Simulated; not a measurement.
# Ni10Yb2, r2SCAN +U: a self-consistent calculation at fixed positions

Program: an electronic-structure code (development build), plane waves with its own PAW datasets. The cell matches entry 1537958 of the Crystallography Open Database, at 0.987 times its volume per atom.

## Input

Lengths are in Å, energies in eV and positions fractional. Keys for the starting density, mixing and convergence are left out.

```yaml
crystal:
  lattice:
    - [2.41272048, 4.17895931, 0.0]
    - [-2.41272048, 4.17895931, 3.94437737]
    - [4.82544096, 0.0, 3.94437737]
  atoms:
    - { symbol: Ni, position: [0.0, 0.0, 0.5], spin: 2.0 }
    - { symbol: Ni, position: [0.5, 0.5, 0.0], spin: 2.0 }
    - { symbol: Ni, position: [0.25, 0.25, 0.25], spin: 2.0 }
    - { symbol: Ni, position: [0.75, 0.75, 0.75], spin: 2.0 }
    - { symbol: Ni, position: [0.0, 0.5, 0.0], spin: 2.0 }
    - { symbol: Ni, position: [0.5, 0.0, 0.5], spin: 2.0 }
    - { symbol: Yb, position: [0.0, 0.0, 0.0], spin: 1.0 }
    - { symbol: Yb, position: [0.5, 0.5, 0.5], spin: 1.0 }
    - { symbol: Ni, position: [0.0, 0.6667, 0.3333], spin: 2.0 }
    - { symbol: Ni, position: [0.5, 0.1667, 0.8333], spin: 2.0 }
    - { symbol: Ni, position: [0.49995, 0.83335, 0.16665], spin: 2.0 }
    - { symbol: Ni, position: [0.99995, 0.33335, 0.66665], spin: 2.0 }
kpoints:
  mp_grid: { grid: [5, 3, 3], shift: [0.5, 0.0, 0.0] }
magnetization:
  spin_polarized: true
scf:
  occupations: { method: fermi_dirac }
hamiltonian:
  pseudopotentials: { kind: paw }
  xc: r2scan
  hubbard:
    projectors: all-electron-ortho-atomic
    sites:
      - { species: Ni, l: d, u_eff: 2.29 }
      - { species: Yb, l: f, u_eff: 6.52 }
basis:
  ecutwfc: 500
```

## Result

- Free energy: -86054.9506 eV per cell, -7171.2459 eV per atom (its zero depends on the PAW datasets)
- Energy extrapolated to zero smearing: -86054.8375 eV per cell
- Valence electrons: 228
- k-points at the start of the run: 23 (the crystal's symmetry wasn't imposed)
- Spin: collinear

Electrons near each atom are the smooth valence density's integral over a sphere (radii in Å: Ni 1.38, Yb 1.40). The spheres may overlap, only waves up to 11 Å⁻¹ are summed, and the values aren't ionic charges. The spin moments are the program's own, from other spheres that don't overlap.

| Atom | Electrons | Spin moment, μB |
|---|---|---|
| Ni 1 | 17.98 | 0.72 |
| Ni 2 | 17.98 | 0.72 |
| Ni 3 | 18.00 | 0.59 |
| Ni 4 | 18.00 | 0.59 |
| Ni 5 | 17.98 | 0.72 |
| Ni 6 | 17.98 | 0.72 |
| Yb 7 | 21.86 | 0.92 |
| Yb 8 | 22.23 | -0.03 |
| Ni 9 | 17.98 | 0.48 |
| Ni 10 | 18.00 | 0.44 |
| Ni 11 | 18.00 | 0.44 |
| Ni 12 | 17.98 | 0.48 |

Long-wave Fourier components of the smooth valence density, as its integral over the cell times exp(-iG·r), in electrons:

| h k l | d, Å | Re | Im |
|---|---|---|---|
| 0 1 0 | 5.737 | -0.18 | 0.00 |
| 0 0 1 | 5.737 | -0.18 | 0.00 |
| 1 1 0 | 4.179 | -23.5 | 0.00 |
| 1 0 1 | 4.179 | -23.5 | -0.01 |
| 0 1 -1 | 4.179 | -23.5 | 0.01 |
| 1 1 1 | 4.116 | -0.29 | 0.00 |
| 1 0 0 | 4.116 | -0.29 | 0.00 |
| 0 1 1 | 3.944 | 7.41 | 0.00 |
| 1 1 -1 | 2.933 | -0.39 | 0.00 |
| 1 2 0 | 2.933 | -0.39 | 0.00 |
| 1 0 2 | 2.933 | -0.39 | 0.00 |
| 1 -1 1 | 2.933 | -0.39 | 0.00 |
| 1 2 1 | 2.868 | 31.9 | 0.00 |
| 1 0 -1 | 2.868 | 31.9 | 0.00 |

This state isn't known to be the ground state.
